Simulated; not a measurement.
# AgCe, PBE: a self-consistent calculation at fixed positions

Program: an electronic-structure code (development build), plane waves with its own PAW datasets. The cell matches entry 1509183 of the Crystallography Open Database, at 1.047 times its volume per atom.

## Input

Lengths are in Å, energies in eV and positions fractional. Keys for the starting density, mixing and convergence are left out.

```yaml
crystal:
  lattice:
    - [3.838312, 0.0, 0.0]
    - [0.0, 3.838312, 0.0]
    - [0.0, 0.0, 3.838312]
  atoms:
    - { symbol: Ag, position: [0.0, 0.0, 0.0] }
    - { symbol: Ce, position: [0.5, 0.5, 0.5] }
kpoints:
  mp_grid: { grid: [5, 5, 5], shift: [0.0, 0.0, 0.0] }
magnetization:
  spin_polarized: false
scf:
  occupations: { method: fermi_dirac }
  lower_state_search: "off"
hamiltonian:
  pseudopotentials: { kind: paw }
  xc: pbe
basis:
  ecutwfc: 420
```

## Result

- Free energy: -14166.3130 eV per cell, -7083.1565 eV per atom (its zero depends on the PAW datasets)
- Energy extrapolated to zero smearing: -14166.1574 eV per cell
- Valence electrons: 31
- k-points at the start of the run: 10
- Spin: not polarised

Electrons near each atom are the smooth valence density's integral over a sphere (radii in Å: Ag 1.40, Ce 1.40). The spheres may overlap, only waves up to 11 Å⁻¹ are summed, and the values aren't ionic charges.

| Atom | Electrons |
|---|---|
| Ag 1 | 18.05 |
| Ce 2 | 9.25 |

Long-wave Fourier components of the smooth valence density, as its integral over the cell times exp(-iG·r), in electrons:

| h k l | d, Å | Re | Im |
|---|---|---|---|
| 0 0 1 | 3.838 | 8.31 | 0.00 |
| 0 1 0 | 3.838 | 8.31 | 0.00 |
| 1 0 0 | 3.838 | 8.31 | 0.00 |
| 0 1 1 | 2.714 | 15.4 | 0.00 |
| 0 1 -1 | 2.714 | 15.4 | 0.00 |
| 1 0 1 | 2.714 | 15.4 | 0.00 |
| 1 0 -1 | 2.714 | 15.4 | 0.00 |
| 1 1 0 | 2.714 | 15.4 | 0.00 |
| 1 -1 0 | 2.714 | 15.4 | 0.00 |
| 1 1 1 | 2.216 | 7.02 | 0.00 |
| 1 1 -1 | 2.216 | 7.02 | 0.00 |
| 1 -1 1 | 2.216 | 7.02 | 0.00 |
| 1 -1 -1 | 2.216 | 7.02 | 0.00 |
| 0 0 2 | 1.919 | 9.11 | 0.00 |

This state isn't known to be the ground state.
